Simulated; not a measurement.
# La2Ni4C4, r2SCAN: a self-consistent calculation at fixed positions

Program: an electronic-structure code (development build), plane waves with its own PAW datasets. The cell is a known structure type with other elements put in, then strained and with its atoms displaced. It was generated, and needn't be a real material.

## Input

Lengths are in Å, energies in eV and positions fractional. Keys for the starting density, mixing and convergence are left out.

```yaml
crystal:
  lattice:
    - [5.811537, 0.025619, 0.008299]
    - [0.025619, 5.552908, -0.027669]
    - [0.006082, -0.020277, 4.042226]
  atoms:
    - { symbol: La, position: [0.99431, 0.987695, 0.992989] }
    - { symbol: La, position: [0.499278, 0.500325, 0.986135] }
    - { symbol: Ni, position: [0.367148, 0.865496, 0.494686] }
    - { symbol: Ni, position: [0.138992, 0.363799, 0.492934] }
    - { symbol: Ni, position: [0.63713, 0.134986, 0.504415] }
    - { symbol: Ni, position: [0.860213, 0.63981, 0.507297] }
    - { symbol: C, position: [0.1603, 0.666093, 0.492357] }
    - { symbol: C, position: [0.336954, 0.155846, 0.495876] }
    - { symbol: C, position: [0.836385, 0.347452, 0.49238] }
    - { symbol: C, position: [0.665699, 0.836103, 0.501169] }
kpoints:
  mp_grid: { grid: [3, 3, 5], shift: [0.0, 0.0, 0.0] }
magnetization:
  spin_polarized: false
scf:
  occupations: { method: fermi_dirac, width: 0.1326 }
  lower_state_search: "off"
hamiltonian:
  pseudopotentials: { kind: paw }
  xc: r2scan
basis:
  ecutwfc: 500
```

## Result

- Free energy: -36913.6637 eV per cell, -3691.3664 eV per atom (its zero depends on the PAW datasets)
- Energy extrapolated to zero smearing: -36913.5363 eV per cell
- Valence electrons: 110
- k-points at the start of the run: 23
- Spin: not polarised

Electrons near each atom are the smooth valence density's integral over a sphere (radii in Å: La 1.40, Ni 1.38, C 1.06). The spheres may overlap, only waves up to 11 Å⁻¹ are summed, and the values aren't ionic charges.

| Atom | Electrons |
|---|---|
| La 1 | 8.25 |
| La 2 | 8.26 |
| Ni 3 | 19.82 |
| Ni 4 | 19.64 |
| Ni 5 | 19.67 |
| Ni 6 | 19.96 |
| C 7 | 4.53 |
| C 8 | 4.67 |
| C 9 | 4.56 |
| C 10 | 4.75 |

Long-wave Fourier components of the smooth valence density, as its integral over the cell times exp(-iG·r), in electrons:

| h k l | d, Å | Re | Im |
|---|---|---|---|
| 1 0 0 | 5.811 | -0.61 | 0.66 |
| 0 1 0 | 5.553 | 0.47 | 1.08 |
| 0 0 1 | 4.042 | -61.1 | 0.40 |
| 1 1 0 | 4.033 | -18.1 | 0.73 |
| 1 -1 0 | 3.997 | -16.6 | -0.18 |
| 1 0 1 | 3.323 | -1.18 | -0.45 |
| 1 0 -1 | 3.314 | 2.29 | 0.03 |
| 0 1 -1 | 3.284 | -0.03 | 0.16 |
| 0 1 1 | 3.252 | -0.86 | -0.15 |
| 2 0 0 | 2.906 | -5.02 | 0.35 |
| 1 1 -1 | 2.862 | 33.8 | -0.05 |
| 1 -1 1 | 2.855 | 32.7 | 0.57 |
| 1 1 1 | 2.848 | 32.0 | 0.77 |
| 1 -1 -1 | 2.829 | 30.2 | -0.97 |

This state isn't known to be the ground state.
